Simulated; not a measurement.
# Li4Fe2Si2O7, PBE +U: a self-consistent calculation at fixed positions

Program: an electronic-structure code (development build), plane waves with its own PAW datasets. The cell is a crystal's, with a point defect. It was generated, and needn't be a real material.

## Input

Lengths are in Å, energies in eV and positions fractional. Keys for the starting density, mixing and convergence are left out.

```yaml
crystal:
  lattice:
    - [6.168094, -0.018407, 0.011271]
    - [-0.015691, 5.289512, 0.023348]
    - [0.008927, 0.021694, 4.979691]
  atoms:
    - { symbol: Li, position: [0.241447, 0.319299, 0.004162], spin: 0.0 }
    - { symbol: Li, position: [0.257529, 0.65678, 0.522962], spin: 0.0 }
    - { symbol: Li, position: [0.748341, 0.334516, 0.005189], spin: 0.0 }
    - { symbol: Li, position: [0.751289, 0.669042, 0.513586], spin: 0.0 }
    - { symbol: Fe, position: [0.489826, 0.836105, 0.006408], spin: 4.0 }
    - { symbol: Fe, position: [0.002987, 0.176665, 0.489625], spin: 4.0 }
    - { symbol: Si, position: [0.001637, 0.826515, 0.013885], spin: 0.0 }
    - { symbol: Si, position: [0.501096, 0.180637, 0.512175], spin: 0.0 }
    - { symbol: O, position: [0.235258, 0.675264, 0.910246], spin: 0.0 }
    - { symbol: O, position: [0.268115, 0.309028, 0.401973], spin: 0.0 }
    - { symbol: O, position: [0.781731, 0.675059, 0.894735], spin: 0.0 }
    - { symbol: O, position: [0.717179, 0.313042, 0.405195], spin: 0.0 }
    - { symbol: O, position: [0.006119, 0.124606, 0.936722], spin: 0.0 }
    - { symbol: O, position: [0.498167, 0.163996, 0.852479], spin: 0.0 }
    - { symbol: O, position: [0.010639, 0.826673, 0.338472], spin: 0.0 }
kpoints:
  mp_grid: { grid: [3, 4, 4], shift: [0.5, 0.0, 0.0] }
magnetization:
  spin_polarized: true
scf:
  occupations: { method: cold, width: 0.166 }
  lower_state_search: "off"
hamiltonian:
  pseudopotentials: { kind: paw }
  xc: pbe
  hubbard:
    projectors: all-electron-ortho-atomic
    sites: [{ species: Fe, l: d, u: 2.18, j: 0.91 }]
total_charge: 1
basis:
  ecutwfc: 420
```

## Result

- Free energy: -15040.3110 eV per cell, -1002.6874 eV per atom (its zero depends on the PAW datasets)
- Energy extrapolated to zero smearing: -15040.3142 eV per cell
- Valence electrons: 93
- k-points at the start of the run: 26
- Spin: collinear
- Total spin moment of the cell: about 9.0 μB

Electrons near each atom are the smooth valence density's integral over a sphere (radii in Å: Li 1.40, Fe 1.40, Si 1.40, O 0.95). The spheres may overlap, only waves up to 11 Å⁻¹ are summed, and the values aren't ionic charges. The spin moments are the program's own, from other spheres that don't overlap.

| Atom | Electrons | Spin moment, μB |
|---|---|---|
| Li 1 | 4.00 | 0.00 |
| Li 2 | 3.37 | 0.01 |
| Li 3 | 3.73 | 0.00 |
| Li 4 | 3.37 | 0.01 |
| Fe 5 | 15.66 | 3.27 |
| Fe 6 | 15.76 | 3.16 |
| Si 7 | 6.73 | 0.01 |
| Si 8 | 5.79 | 0.04 |
| O 9 | 5.81 | 0.12 |
| O 10 | 5.84 | 0.12 |
| O 11 | 5.79 | 0.08 |
| O 12 | 5.86 | 0.09 |
| O 13 | 5.83 | 0.05 |
| O 14 | 5.81 | 0.15 |
| O 15 | 5.85 | 0.07 |

Long-wave Fourier components of the smooth valence density, as its integral over the cell times exp(-iG·r), in electrons:

| h k l | d, Å | Re | Im |
|---|---|---|---|
| 1 0 0 | 6.168 | 5.63 | -2.03 |
| 0 1 0 | 5.289 | 11.1 | -4.93 |
| 0 0 1 | 4.979 | 5.43 | 0.78 |
| 1 -1 0 | 4.027 | 2.07 | 10.3 |
| 1 1 0 | 4.003 | 2.85 | -12.3 |
| 1 0 1 | 3.881 | -20.9 | -6.23 |
| 1 0 -1 | 3.868 | -19.7 | 4.25 |
| 0 1 1 | 3.642 | 1.61 | 23.8 |
| 0 1 -1 | 3.610 | 6.38 | 23.4 |
| 1 -1 -1 | 3.138 | -10.7 | 4.98 |
| 1 1 1 | 3.134 | -9.07 | -6.65 |
| 1 -1 1 | 3.125 | -12.0 | -0.65 |
| 1 1 -1 | 3.106 | -10.3 | 0.71 |
| 2 0 0 | 3.084 | 13.5 | 0.23 |

This state isn't known to be the ground state.
